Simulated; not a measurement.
# N2S8As2, a composed functional: a self-consistent calculation at fixed positions

Program: an electronic-structure code (development build), plane waves with its own PAW datasets. The cell is a known structure type with other elements put in, then strained and with its atoms displaced. It was generated, and needn't be a real material.

## Input

Lengths are in Å, energies in eV and positions fractional. Keys for the starting density, mixing and convergence are left out.

```yaml
crystal:
  lattice:
    - [5.510581, -0.02796, -0.015773]
    - [-0.028259, 5.731918, 0.1046]
    - [-0.025445, 0.166955, 8.706634]
  atoms:
    - { symbol: "N", position: [0.484037, 0.981811, 0.499764] }
    - { symbol: S, position: [0.207368, 0.270124, 0.100584] }
    - { symbol: S, position: [0.825949, 0.733422, 0.124181] }
    - { symbol: S, position: [0.210635, 0.723398, 0.872611] }
    - { symbol: S, position: [0.783287, 0.240808, 0.884129] }
    - { symbol: "N", position: [0.023076, 0.008655, 0.992385] }
    - { symbol: S, position: [0.729408, 0.780422, 0.62694] }
    - { symbol: S, position: [0.253781, 0.202249, 0.640619] }
    - { symbol: S, position: [0.73449, 0.222718, 0.37235] }
    - { symbol: S, position: [0.253886, 0.79196, 0.365831] }
    - { symbol: As, position: [0.991822, 0.499852, 0.988757] }
    - { symbol: As, position: [0.981782, 0.983839, 0.498146] }
kpoints:
  mp_grid: { grid: [3, 3, 2], shift: [0.0, 0.0, 0.5] }
magnetization:
  spin_polarized: false
scf:
  occupations: { method: fermi_dirac, width: 0.041 }
  lower_state_search: "off"
hamiltonian:
  pseudopotentials: { kind: paw }
  xc: { exchange: r2scan, correlation: pbe }
basis:
  ecutwfc: 500
```

## Result

- Free energy: -17733.9127 eV per cell, -1477.8261 eV per atom (its zero depends on the PAW datasets)
- Energy extrapolated to zero smearing: -17733.9127 eV per cell
- Valence electrons: 88
- k-points at the start of the run: 9
- Spin: not polarised

Electrons near each atom are the smooth valence density's integral over a sphere (radii in Å: N 1.02, S 1.32, As 1.40). The spheres may overlap, only waves up to 11 Å⁻¹ are summed, and the values aren't ionic charges.

| Atom | Electrons |
|---|---|
| N 1 | 4.44 |
| S 2 | 5.50 |
| S 3 | 5.40 |
| S 4 | 5.46 |
| S 5 | 5.35 |
| N 6 | 4.41 |
| S 7 | 5.35 |
| S 8 | 5.12 |
| S 9 | 5.20 |
| S 10 | 5.25 |
| As 11 | 15.41 |
| As 12 | 14.50 |

Long-wave Fourier components of the smooth valence density, as its integral over the cell times exp(-iG·r), in electrons:

| h k l | d, Å | Re | Im |
|---|---|---|---|
| 0 0 1 | 8.702 | 1.37 | 1.66 |
| 0 1 0 | 5.729 | 11.4 | 1.49 |
| 1 0 0 | 5.510 | 29.9 | 0.63 |
| 0 1 1 | 4.869 | -27.8 | -3.01 |
| 0 1 -1 | 4.705 | -28.5 | -2.29 |
| 1 0 -1 | 4.667 | 11.9 | -1.88 |
| 1 0 1 | 4.644 | 13.1 | -1.58 |
| 0 0 2 | 4.351 | 32.0 | 2.50 |
| 1 -1 0 | 3.991 | -1.16 | -1.26 |
| 1 1 0 | 3.952 | -0.50 | 1.28 |
| 1 -1 -1 | 3.670 | -13.6 | -1.09 |
| 1 1 1 | 3.628 | -14.4 | -3.10 |
| 1 -1 1 | 3.587 | -15.9 | -0.06 |
| 1 1 -1 | 3.569 | -15.3 | 0.33 |

This state isn't known to be the ground state.
